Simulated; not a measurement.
# YHg, r2SCAN: a self-consistent calculation at fixed positions

Program: an electronic-structure code (development build), plane waves with its own PAW datasets. The cell is a known structure type with other elements put in, at an estimated volume. It was generated, and needn't be a real material.

## Input

Lengths are in Å, energies in eV and positions fractional. Keys for the starting density, mixing and convergence are left out.

```yaml
crystal:
  lattice:
    - [3.689219, 0.0, 0.0]
    - [0.0, 3.689219, 0.0]
    - [0.0, 0.0, 3.689219]
  atoms:
    - { symbol: "Y", position: [0.0, 0.0, 0.0] }
    - { symbol: Hg, position: [0.5, 0.5, 0.5] }
kpoints:
  mp_grid: { grid: [5, 5, 5], shift: [0.5, 0.5, 0.5] }
magnetization:
  spin_polarized: false
scf:
  occupations: { method: fermi_dirac }
  lower_state_search: "off"
hamiltonian:
  pseudopotentials: { kind: paw }
  xc: r2scan
basis:
  ecutwfc: 500
```

## Result

- Free energy: -17688.7970 eV per cell, -8844.3985 eV per atom (its zero depends on the PAW datasets)
- Energy extrapolated to zero smearing: -17688.7753 eV per cell
- Valence electrons: 31
- k-points at the start of the run: 10
- Spin: not polarised

Electrons near each atom are the smooth valence density's integral over a sphere (radii in Å: Y 1.40, Hg 1.40). The spheres may overlap, only waves up to 11 Å⁻¹ are summed, and the values aren't ionic charges.

| Atom | Electrons |
|---|---|
| Y 1 | 8.76 |
| Hg 2 | 18.74 |

Long-wave Fourier components of the smooth valence density, as its integral over the cell times exp(-iG·r), in electrons:

| h k l | d, Å | Re | Im |
|---|---|---|---|
| 0 0 1 | 3.689 | -8.17 | 0.00 |
| 0 1 0 | 3.689 | -8.17 | 0.00 |
| 1 0 0 | 3.689 | -8.17 | 0.00 |
| 0 1 1 | 2.609 | 15.3 | 0.00 |
| 0 1 -1 | 2.609 | 15.3 | 0.00 |
| 1 0 1 | 2.609 | 15.3 | 0.00 |
| 1 0 -1 | 2.609 | 15.3 | 0.00 |
| 1 1 0 | 2.609 | 15.3 | 0.00 |
| 1 -1 0 | 2.609 | 15.3 | 0.00 |
| 1 1 1 | 2.130 | -5.12 | 0.00 |
| 1 1 -1 | 2.130 | -5.12 | 0.00 |
| 1 -1 1 | 2.130 | -5.12 | 0.00 |
| 1 -1 -1 | 2.130 | -5.12 | 0.00 |
| 0 0 2 | 1.845 | 9.09 | 0.00 |

This state isn't known to be the ground state.
